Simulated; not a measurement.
# FNa, HSE06: a self-consistent calculation at fixed positions

Program: an electronic-structure code (development build), plane waves with its own PAW datasets. The cell matches entry 1562978 of the Crystallography Open Database, at 1.031 times its volume per atom.

## Input

Lengths are in Å, energies in eV and positions fractional. Keys for the starting density, mixing and convergence are left out.

```yaml
crystal:
  lattice:
    - [0.0, 2.34317736, 2.34317736]
    - [2.34317736, 0.0, 2.34317736]
    - [2.34317736, 2.34317736, 0.0]
  atoms:
    - { symbol: F, position: [0.5, 0.5, 0.5] }
    - { symbol: Na, position: [0.0, 0.0, 0.0] }
kpoints:
  mp_grid: { grid: [4, 4, 4], shift: [0, 0, 0] }
magnetization:
  spin_polarized: false
scf:
  occupations: { method: fermi_dirac, width: 0.0386 }
hamiltonian:
  pseudopotentials: { kind: paw }
  xc: hse06
basis:
  ecutwfc: 420
```

## Result

The hybrid ran on the mesh above. Its free energy and density were then corrected to a 7×7×7 mesh, by adding the change that a PBE run showed between the two meshes.

- Free energy: -2297.4325 eV per cell, -1148.7162 eV per atom (its zero depends on the PAW datasets)
- Valence electrons: 16
- k-points at the start of the run: 8
- Spin: not polarised

Electrons near each atom are the smooth valence density's integral over a sphere (radii in Å: F 0.96, Na 1.40). The spheres may overlap, only waves up to 11 Å⁻¹ are summed, and the values aren't ionic charges.

| Atom | Electrons |
|---|---|
| F 1 | 6.75 |
| Na 2 | 8.39 |

Long-wave Fourier components of the smooth valence density, as its integral over the cell times exp(-iG·r), in electrons:

| h k l | d, Å | Re | Im |
|---|---|---|---|
| 0 0 1 | 2.706 | 1.14 | 0.00 |
| 0 1 0 | 2.706 | 1.14 | 0.00 |
| 1 0 0 | 2.706 | 1.14 | 0.00 |
| 1 1 1 | 2.706 | 1.14 | 0.00 |
| 0 1 1 | 2.343 | 10.7 | 0.00 |
| 1 0 1 | 2.343 | 10.7 | 0.00 |
| 1 1 0 | 2.343 | 10.7 | 0.00 |
| 0 1 -1 | 1.657 | 7.61 | 0.00 |
| 1 0 -1 | 1.657 | 7.61 | 0.00 |
| 1 1 2 | 1.657 | 7.61 | 0.00 |
| 1 2 1 | 1.657 | 7.61 | 0.00 |
| 1 -1 0 | 1.657 | 7.61 | 0.00 |
| 2 1 1 | 1.657 | 7.61 | 0.00 |
| 0 1 2 | 1.413 | 1.33 | 0.00 |

This state isn't known to be the ground state.
